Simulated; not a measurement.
# Cu2As2O7, PBE: a self-consistent calculation at fixed positions

Program: an electronic-structure code (development build), plane waves with its own PAW datasets. The cell is strained, with displaced atoms. It was generated, and needn't be a real material.

## Input

Lengths are in Å, energies in eV and positions fractional. Keys for the starting density, mixing and convergence are left out.

```yaml
crystal:
  lattice:
    - [3.492679, 4.169134, -0.160519]
    - [3.750476, -4.390214, 0.067084]
    - [1.775229, 0.073227, -4.68996]
  atoms:
    - { symbol: Cu, position: [0.312758, 0.687435, 0.51161] }
    - { symbol: Cu, position: [0.682135, 0.319509, 0.492017] }
    - { symbol: As, position: [0.202156, 0.198495, 0.099453] }
    - { symbol: As, position: [0.795229, 0.808486, 0.907023] }
    - { symbol: O, position: [0.999813, 0.00718, 0.003721] }
    - { symbol: O, position: [0.396349, 0.389574, 0.763664] }
    - { symbol: O, position: [0.600515, 0.596523, 0.232971] }
    - { symbol: O, position: [0.38553, 0.066487, 0.312487] }
    - { symbol: O, position: [0.942086, 0.607845, 0.695627] }
    - { symbol: O, position: [0.597559, 0.944769, 0.699851] }
    - { symbol: O, position: [0.053711, 0.37297, 0.321369] }
kpoints:
  mp_grid: { grid: [4, 4, 4], shift: [0.5, 0.5, 0.0] }
magnetization:
  spin_polarized: false
scf:
  occupations: { method: fermi_dirac }
  lower_state_search: "off"
hamiltonian:
  pseudopotentials: { kind: paw }
  xc: pbe
basis:
  ecutwfc: 420
```

## Result

- Free energy: -26925.6457 eV per cell, -2447.7860 eV per atom (its zero depends on the PAW datasets)
- Energy extrapolated to zero smearing: -26925.5542 eV per cell
- Valence electrons: 110
- k-points at the start of the run: 32
- Spin: not polarised

Electrons near each atom are the smooth valence density's integral over a sphere (radii in Å: Cu 1.40, As 1.40, O 0.95). The spheres may overlap, only waves up to 11 Å⁻¹ are summed, and the values aren't ionic charges.

| Atom | Electrons |
|---|---|
| Cu 1 | 18.57 |
| Cu 2 | 18.73 |
| As 3 | 16.03 |
| As 4 | 15.54 |
| O 5 | 5.96 |
| O 6 | 5.73 |
| O 7 | 5.71 |
| O 8 | 5.61 |
| O 9 | 5.59 |
| O 10 | 5.56 |
| O 11 | 5.66 |

Long-wave Fourier components of the smooth valence density, as its integral over the cell times exp(-iG·r), in electrons:

| h k l | d, Å | Re | Im |
|---|---|---|---|
| 0 1 0 | 5.490 | -6.51 | -1.38 |
| 1 0 0 | 5.099 | -8.02 | -0.57 |
| 0 0 1 | 4.662 | -14.8 | 0.22 |
| 1 -1 0 | 4.269 | 6.78 | -0.48 |
| 1 0 1 | 4.143 | 7.83 | 0.40 |
| 0 1 1 | 4.136 | 5.36 | 0.29 |
| 1 1 1 | 3.381 | -54.4 | 0.35 |
| 1 1 0 | 3.363 | 2.83 | -0.83 |
| 1 -1 1 | 3.238 | 43.7 | -0.47 |
| 0 1 -1 | 3.164 | 36.7 | 0.47 |
| 1 -1 -1 | 3.066 | 46.1 | 3.20 |
| 1 0 -1 | 3.006 | 30.6 | 1.52 |
| 0 2 0 | 2.745 | -19.8 | 0.89 |
| 0 2 1 | 2.699 | -1.89 | 0.15 |

This state isn't known to be the ground state.
